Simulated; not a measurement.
# Se4Na4K4, r2SCAN: a self-consistent calculation at fixed positions

Program: an electronic-structure code (development build), plane waves with its own PAW datasets. The cell is strained, with displaced atoms. It was generated, and needn't be a real material.

## Input

Lengths are in Å, energies in eV and positions fractional. Keys for the starting density, mixing and convergence are left out.

```yaml
crystal:
  lattice:
    - [7.855105, -0.266573, -0.183759]
    - [-0.159256, 4.950549, 0.129472]
    - [-0.19716, 0.232523, 8.688614]
  atoms:
    - { symbol: Se, position: [0.241041, 0.223427, 0.39995] }
    - { symbol: Se, position: [0.288914, 0.7351, 0.873474] }
    - { symbol: Se, position: [0.717321, 0.26216, 0.102809] }
    - { symbol: Se, position: [0.780258, 0.744643, 0.624631] }
    - { symbol: Na, position: [0.333369, 0.235359, 0.055923] }
    - { symbol: Na, position: [0.144966, 0.738144, 0.560635] }
    - { symbol: Na, position: [0.876981, 0.237402, 0.431196] }
    - { symbol: Na, position: [0.618741, 0.75749, 0.942754] }
    - { symbol: K, position: [0.488651, 0.241956, 0.696453] }
    - { symbol: K, position: [0.036972, 0.8004, 0.228167] }
    - { symbol: K, position: [0.995907, 0.210936, 0.82319] }
    - { symbol: K, position: [0.474483, 0.727965, 0.313825] }
kpoints:
  mp_grid: { grid: [3, 4, 2], shift: [0.0, 0.0, 0.5] }
magnetization:
  spin_polarized: false
scf:
  occupations: { method: gaussian, width: 0.0572 }
  lower_state_search: "off"
hamiltonian:
  pseudopotentials: { kind: paw }
  xc: r2scan
basis:
  ecutwfc: 500
```

## Result

- Free energy: -34051.4805 eV per cell, -2837.6234 eV per atom (its zero depends on the PAW datasets)
- Energy extrapolated to zero smearing: -34051.4805 eV per cell
- Valence electrons: 136
- k-points at the start of the run: 12
- Spin: not polarised

Electrons near each atom are the smooth valence density's integral over a sphere (radii in Å: Se 1.40, Na 1.40, K 1.40). The spheres may overlap, only waves up to 11 Å⁻¹ are summed, and the values aren't ionic charges.

| Atom | Electrons |
|---|---|
| Se 1 | 15.12 |
| Se 2 | 15.08 |
| Se 3 | 15.01 |
| Se 4 | 15.01 |
| Na 5 | 8.27 |
| Na 6 | 8.31 |
| Na 7 | 8.26 |
| Na 8 | 8.35 |
| K 9 | 7.86 |
| K 10 | 7.86 |
| K 11 | 7.83 |
| K 12 | 7.85 |

Long-wave Fourier components of the smooth valence density, as the integral over the cell of the density times exp(-iG·r), in electrons:

| h k l | d, Å | Re | Im |
|---|---|---|---|
| 0 0 1 | 8.673 | -1.08 | 2.68 |
| 1 0 0 | 7.837 | -2.41 | -5.79 |
| 1 0 -1 | 5.945 | -15.1 | 4.23 |
| 1 0 1 | 5.693 | -18.9 | 1.72 |
| 0 1 0 | 4.938 | 3.80 | -0.01 |
| 0 1 1 | 4.387 | -23.2 | -4.52 |
| 0 0 2 | 4.337 | 9.46 | 4.57 |
| 1 -1 0 | 4.304 | 2.70 | -0.83 |
| 0 1 -1 | 4.200 | 20.9 | -0.63 |
| 1 1 0 | 4.061 | 5.31 | -3.59 |
| 1 -1 -1 | 3.964 | -13.6 | 4.39 |
| 2 0 0 | 3.918 | -28.7 | 3.86 |
| 1 0 -2 | 3.866 | -34.8 | 0.01 |
| 1 -1 1 | 3.755 | -19.8 | 4.87 |

This state isn't known to be the ground state.
